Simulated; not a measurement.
# Se4Na4K4, a composed functional: a self-consistent calculation at fixed positions

Program: an electronic-structure code (development build), plane waves with its own PAW datasets. The cell is a known structure type with other elements put in, at an estimated volume, with no exact symmetry. It was generated, and needn't be a real material.

## Input

Lengths are in Å, energies in eV and positions fractional. Keys for the starting density, mixing and convergence are left out.

```yaml
crystal:
  lattice:
    - [7.96557528, -0.00804808, 0.00112818]
    - [-0.00480841, 4.76196287, -0.00400667]
    - [0.00121054, -0.00719475, 8.5624984]
  atoms:
    - { symbol: Se, position: [0.2179, 0.254707, 0.406952] }
    - { symbol: Se, position: [0.266436, 0.780221, 0.896683] }
    - { symbol: Se, position: [0.729458, 0.282645, 0.116954] }
    - { symbol: Se, position: [0.77278, 0.771669, 0.619673] }
    - { symbol: Na, position: [0.360394, 0.267326, 0.079936] }
    - { symbol: Na, position: [0.120792, 0.737781, 0.553962] }
    - { symbol: Na, position: [0.87445, 0.267528, 0.43317] }
    - { symbol: Na, position: [0.67063, 0.748386, 0.946421] }
    - { symbol: K, position: [0.465549, 0.228641, 0.694662] }
    - { symbol: K, position: [0.029604, 0.76164, 0.207825] }
    - { symbol: K, position: [0.971409, 0.2888, 0.800367] }
    - { symbol: K, position: [0.51462, 0.717346, 0.295645] }
kpoints:
  mp_grid: { grid: [3, 4, 2], shift: [0.0, 0.0, 0.0] }
magnetization:
  spin_polarized: false
scf:
  occupations: { method: fermi_dirac }
  lower_state_search: "off"
hamiltonian:
  pseudopotentials: { kind: paw }
  xc: { exchange: r2scan, correlation: pbesol }
basis:
  ecutwfc: 500
```

## Result

- Free energy: -34097.2839 eV per cell, -2841.4403 eV per atom (its zero depends on the PAW datasets)
- Energy extrapolated to zero smearing: -34097.2839 eV per cell
- Valence electrons: 136
- k-points at the start of the run: 14
- Spin: not polarised

Electrons near each atom are the smooth valence density's integral over a sphere (radii in Å: Se 1.40, Na 1.40, K 1.40). The spheres may overlap, only waves up to 11 Å⁻¹ are summed, and the values aren't ionic charges.

| Atom | Electrons |
|---|---|
| Se 1 | 15.14 |
| Se 2 | 15.06 |
| Se 3 | 15.11 |
| Se 4 | 15.09 |
| Na 5 | 8.27 |
| Na 6 | 8.34 |
| Na 7 | 8.32 |
| Na 8 | 8.30 |
| K 9 | 7.86 |
| K 10 | 7.85 |
| K 11 | 7.85 |
| K 12 | 7.85 |

Long-wave Fourier components of the smooth valence density, as the integral over the cell of the density times exp(-iG·r), in electrons:

| h k l | d, Å | Re | Im |
|---|---|---|---|
| 0 0 1 | 8.562 | -1.09 | -1.13 |
| 1 0 0 | 7.966 | 4.29 | 0.17 |
| 1 0 1 | 5.833 | -17.5 | 3.31 |
| 1 0 -1 | 5.831 | -15.8 | 1.00 |
| 0 1 0 | 4.762 | -2.71 | 0.06 |
| 0 0 2 | 4.281 | 10.5 | -2.31 |
| 0 1 -1 | 4.165 | 19.4 | -2.78 |
| 0 1 1 | 4.159 | -21.0 | 7.99 |
| 1 -1 0 | 4.091 | 0.92 | -4.25 |
| 1 1 0 | 4.084 | -2.42 | -2.26 |
| 2 0 0 | 3.983 | -31.0 | 0.37 |
| 1 0 2 | 3.772 | 32.9 | 0.22 |
| 1 0 -2 | 3.771 | -27.8 | -8.13 |
| 1 -1 1 | 3.693 | -17.9 | -6.42 |

This state isn't known to be the ground state.
